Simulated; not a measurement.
# Se4I4As4, PBE: a self-consistent calculation at fixed positions

Program: an electronic-structure code (development build), plane waves with its own PAW datasets. The cell matches entry 1530126 of the Crystallography Open Database, at 1.003 times its volume per atom.

## Input

Lengths are in Å, energies in eV and positions fractional. Keys for the starting density, mixing and convergence are left out.

```yaml
crystal:
  lattice:
    - [8.849035, 0.0, 0.0]
    - [0.0, 4.193756, 0.0]
    - [-0.660489, 0.0, 9.763783]
  atoms:
    - { symbol: Se, position: [0.097, 0.0389, 0.1814] }
    - { symbol: Se, position: [0.403, 0.5389, 0.3186] }
    - { symbol: Se, position: [0.903, 0.9611, 0.8186] }
    - { symbol: Se, position: [0.597, 0.4611, 0.6814] }
    - { symbol: I, position: [0.2758, 0.4894, 0.9181] }
    - { symbol: I, position: [0.2242, 0.9894, 0.5819] }
    - { symbol: I, position: [0.7242, 0.5106, 0.0819] }
    - { symbol: I, position: [0.7758, 0.0106, 0.4181] }
    - { symbol: As, position: [0.3579, 0.1378, 0.1392] }
    - { symbol: As, position: [0.1421, 0.6378, 0.3608] }
    - { symbol: As, position: [0.6421, 0.8622, 0.8608] }
    - { symbol: As, position: [0.8579, 0.3622, 0.6392] }
kpoints:
  mp_grid: { grid: [2, 4, 2], shift: [0.5, 0.5, 0.0] }
magnetization:
  spin_polarized: false
scf:
  occupations: { method: fermi_dirac }
  lower_state_search: "off"
hamiltonian:
  pseudopotentials: { kind: paw }
  xc: pbe
basis:
  ecutwfc: 420
```

## Result

- Free energy: -71354.2933 eV per cell, -5946.1911 eV per atom (its zero depends on the PAW datasets)
- Energy extrapolated to zero smearing: -71354.2931 eV per cell
- Valence electrons: 192
- k-points at the start of the run: 4
- Spin: not polarised

Electrons near each atom are the smooth valence density's integral over a sphere (radii in Å: Se 1.40, I 1.40, As 1.40). The spheres may overlap, only waves up to 11 Å⁻¹ are summed, and the values aren't ionic charges.

| Atom | Electrons |
|---|---|
| Se 1 | 15.00 |
| Se 2 | 15.00 |
| Se 3 | 15.00 |
| Se 4 | 15.00 |
| I 5 | 15.06 |
| I 6 | 15.06 |
| I 7 | 15.06 |
| I 8 | 15.06 |
| As 9 | 13.88 |
| As 10 | 13.88 |
| As 11 | 13.88 |
| As 12 | 13.88 |

Long-wave Fourier components of the smooth valence density, as the integral over the cell of the density times exp(-iG·r), in electrons:

| h k l | d, Å | Re | Im |
|---|---|---|---|
| 1 0 -1 | 6.780 | 23.3 | 0.00 |
| 1 0 1 | 6.339 | -43.3 | 0.00 |
| 0 0 2 | 4.882 | -15.9 | 0.00 |
| 2 0 0 | 4.414 | -41.5 | 0.00 |
| 0 1 1 | 3.853 | -3.01 | 0.00 |
| 0 1 -1 | 3.853 | -3.01 | 0.00 |
| 1 1 0 | 3.788 | 28.5 | 0.00 |
| 1 -1 0 | 3.788 | 28.5 | 0.00 |
| 1 1 -1 | 3.567 | -29.1 | 0.00 |
| 1 -1 -1 | 3.567 | 29.1 | 0.00 |
| 1 1 1 | 3.498 | -14.7 | 0.00 |
| 1 -1 1 | 3.498 | 14.7 | 0.00 |
| 2 0 -2 | 3.390 | -26.2 | 0.00 |
| 0 1 2 | 3.181 | -36.3 | 0.00 |

This state isn't known to be the ground state.
